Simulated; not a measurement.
# TeCu2MgO11N, PBE: a self-consistent calculation at fixed positions

Program: an electronic-structure code (development build), plane waves with its own PAW datasets. The cell is a crystal's, with a point defect. It was generated, and needn't be a real material.

## Input

Lengths are in Å, energies in eV and positions fractional. Keys for the starting density, mixing and convergence are left out.

```yaml
crystal:
  lattice:
    - [2.702955, 4.679553, -0.001018]
    - [-2.697537, 4.676424, -0.002105]
    - [0.001988, -0.003297, 9.871341]
  atoms:
    - { symbol: Te, position: [0.01143, 0.00108, 0.996297] }
    - { symbol: Cu, position: [0.332559, 0.342416, 0.985418] }
    - { symbol: Cu, position: [0.672961, 0.678726, 0.002002] }
    - { symbol: Mg, position: [0.993203, 0.001617, 0.502186] }
    - { symbol: O, position: [0.322293, 0.669429, 0.116419] }
    - { symbol: O, position: [0.01212, 0.307131, 0.106761] }
    - { symbol: O, position: [0.719318, 0.975331, 0.09684] }
    - { symbol: O, position: [0.989569, 0.688019, 0.906348] }
    - { symbol: O, position: [0.683947, 0.306282, 0.894758] }
    - { symbol: O, position: [0.30041, 0.009687, 0.890422] }
    - { symbol: O, position: [0.315488, 0.682026, 0.3749] }
    - { symbol: "N", position: [0.000357, 0.311902, 0.384504] }
    - { symbol: O, position: [0.678838, 0.014254, 0.37995] }
    - { symbol: O, position: [0.980861, 0.701066, 0.628487] }
    - { symbol: O, position: [0.708044, 0.281209, 0.623421] }
    - { symbol: O, position: [0.303547, 0.011903, 0.609511] }
kpoints:
  mp_grid: { grid: [4, 4, 2], shift: [0.0, 0.0, 0.0] }
magnetization:
  spin_polarized: false
scf:
  occupations: { method: fermi_dirac }
  lower_state_search: "off"
hamiltonian:
  pseudopotentials: { kind: paw }
  xc: pbe
basis:
  ecutwfc: 420
```

## Result

- Free energy: -28740.1186 eV per cell, -1796.2574 eV per atom (its zero depends on the PAW datasets)
- Energy extrapolated to zero smearing: -28739.6411 eV per cell
- Valence electrons: 135
- k-points at the start of the run: 20
- Spin: not polarised

Electrons near each atom are the smooth valence density's integral over a sphere (radii in Å: Te 1.40, Cu 1.40, Mg 1.40, O 0.95, N 1.02). The spheres may overlap, only waves up to 11 Å⁻¹ are summed, and the values aren't ionic charges.

| Atom | Electrons |
|---|---|
| Te 1 | 15.09 |
| Cu 2 | 18.58 |
| Cu 3 | 18.61 |
| Mg 4 | 9.89 |
| O 5 | 5.45 |
| O 6 | 5.54 |
| O 7 | 5.59 |
| O 8 | 5.62 |
| O 9 | 5.56 |
| O 10 | 5.61 |
| O 11 | 5.14 |
| N 12 | 4.02 |
| O 13 | 5.15 |
| O 14 | 5.15 |
| O 15 | 5.18 |
| O 16 | 5.16 |

Long-wave Fourier components of the smooth valence density, as its integral over the cell times exp(-iG·r), in electrons:

| h k l | d, Å | Re | Im |
|---|---|---|---|
| 0 0 1 | 9.871 | 44.9 | 2.32 |
| 0 0 2 | 4.936 | 63.7 | 1.64 |
| 1 0 0 | 4.680 | 9.55 | 0.65 |
| 1 1 0 | 4.678 | 7.88 | 2.96 |
| 0 1 0 | 4.675 | 10.4 | 0.98 |
| 1 0 1 | 4.229 | -10.2 | 0.69 |
| 1 0 -1 | 4.229 | -10.3 | -1.67 |
| 1 1 -1 | 4.228 | -13.2 | 1.64 |
| 1 1 1 | 4.226 | -14.8 | -0.77 |
| 0 1 -1 | 4.226 | -17.0 | 0.49 |
| 0 1 1 | 4.224 | -10.6 | 2.52 |
| 1 1 -2 | 3.396 | 4.12 | 1.10 |
| 1 0 2 | 3.396 | 7.81 | -2.95 |
| 1 0 -2 | 3.396 | 1.18 | 4.80 |

This state isn't known to be the ground state.
